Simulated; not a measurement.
# P4Cu2Y, PBE: a self-consistent calculation at fixed positions

Program: an electronic-structure code (development build), plane waves with its own PAW datasets. The cell is a crystal's, with a point defect. It was generated, and needn't be a real material.

## Input

Lengths are in Å, energies in eV and positions fractional. Keys for the starting density, mixing and convergence are left out.

```yaml
crystal:
  lattice:
    - [2.7293, 2.640921, -0.032834]
    - [2.704687, -2.616571, 0.023641]
    - [0.016845, 0.102383, -9.873507]
  atoms:
    - { symbol: P, position: [0.254123, 0.212978, 0.995005], spin: 0.0 }
    - { symbol: P, position: [0.72047, 0.726367, 0.98744], spin: 0.0 }
    - { symbol: Cu, position: [0.251861, 0.244668, 0.482658], spin: 1.0 }
    - { symbol: Cu, position: [0.773165, 0.688309, 0.487912], spin: 1.0 }
    - { symbol: "Y", position: [0.752649, 0.226853, 0.232416], spin: 0.0 }
    - { symbol: P, position: [0.307663, 0.714911, 0.368509], spin: 0.0 }
    - { symbol: P, position: [0.751715, 0.242184, 0.649115], spin: 0.0 }
kpoints:
  mp_grid: { grid: [5, 5, 2], shift: [0.0, 0.0, 0.5] }
magnetization:
  spin_polarized: true
scf:
  occupations: { method: cold, width: 0.0144 }
hamiltonian:
  pseudopotentials: { kind: paw }
  xc: pbe
total_charge: -2
basis:
  ecutwfc: 420
```

## Result

- Free energy: -20105.7502 eV per cell, -2872.2500 eV per atom (its zero depends on the PAW datasets)
- Energy extrapolated to zero smearing: -20105.7502 eV per cell
- Valence electrons: 71
- k-points at the start of the run: 25
- Spin: collinear
- Total spin moment of the cell: about 0.2 μB

Electrons near each atom are the smooth valence density's integral over a sphere (radii in Å: P 1.39, Cu 1.40, Y 1.40). The spheres may overlap, only waves up to 11 Å⁻¹ are summed, and the values aren't ionic charges. The spin moments are the program's own, from other spheres that don't overlap.

| Atom | Electrons | Spin moment, μB |
|---|---|---|
| P 1 | 4.41 | 0.04 |
| P 2 | 4.39 | 0.05 |
| Cu 3 | 19.19 | 0.01 |
| Cu 4 | 19.19 | 0.01 |
| Y 5 | 9.07 | 0.00 |
| P 6 | 5.31 | 0.00 |
| P 7 | 4.46 | 0.01 |

Long-wave Fourier components of the smooth valence density, as its integral over the cell times exp(-iG·r), in electrons:

| h k l | d, Å | Re | Im |
|---|---|---|---|
| 0 0 1 | 9.872 | -32.3 | -12.6 |
| 0 0 2 | 4.936 | 31.1 | 5.36 |
| 1 0 0 | 3.795 | 0.71 | 6.55 |
| 0 1 0 | 3.761 | -4.78 | -7.67 |
| 1 0 1 | 3.563 | -0.10 | 1.30 |
| 0 1 -1 | 3.530 | 9.06 | 0.27 |
| 1 0 -1 | 3.522 | -3.86 | 0.45 |
| 0 1 1 | 3.500 | 2.83 | 0.26 |
| 0 0 3 | 3.291 | -23.2 | -2.80 |
| 1 0 2 | 3.034 | 6.97 | -6.04 |
| 0 1 -2 | 3.010 | -1.91 | 5.97 |
| 1 0 -2 | 2.984 | -3.71 | -5.00 |
| 0 1 2 | 2.973 | -9.07 | 3.06 |
| 1 1 0 | 2.717 | -22.6 | -3.96 |

This state isn't known to be the ground state.
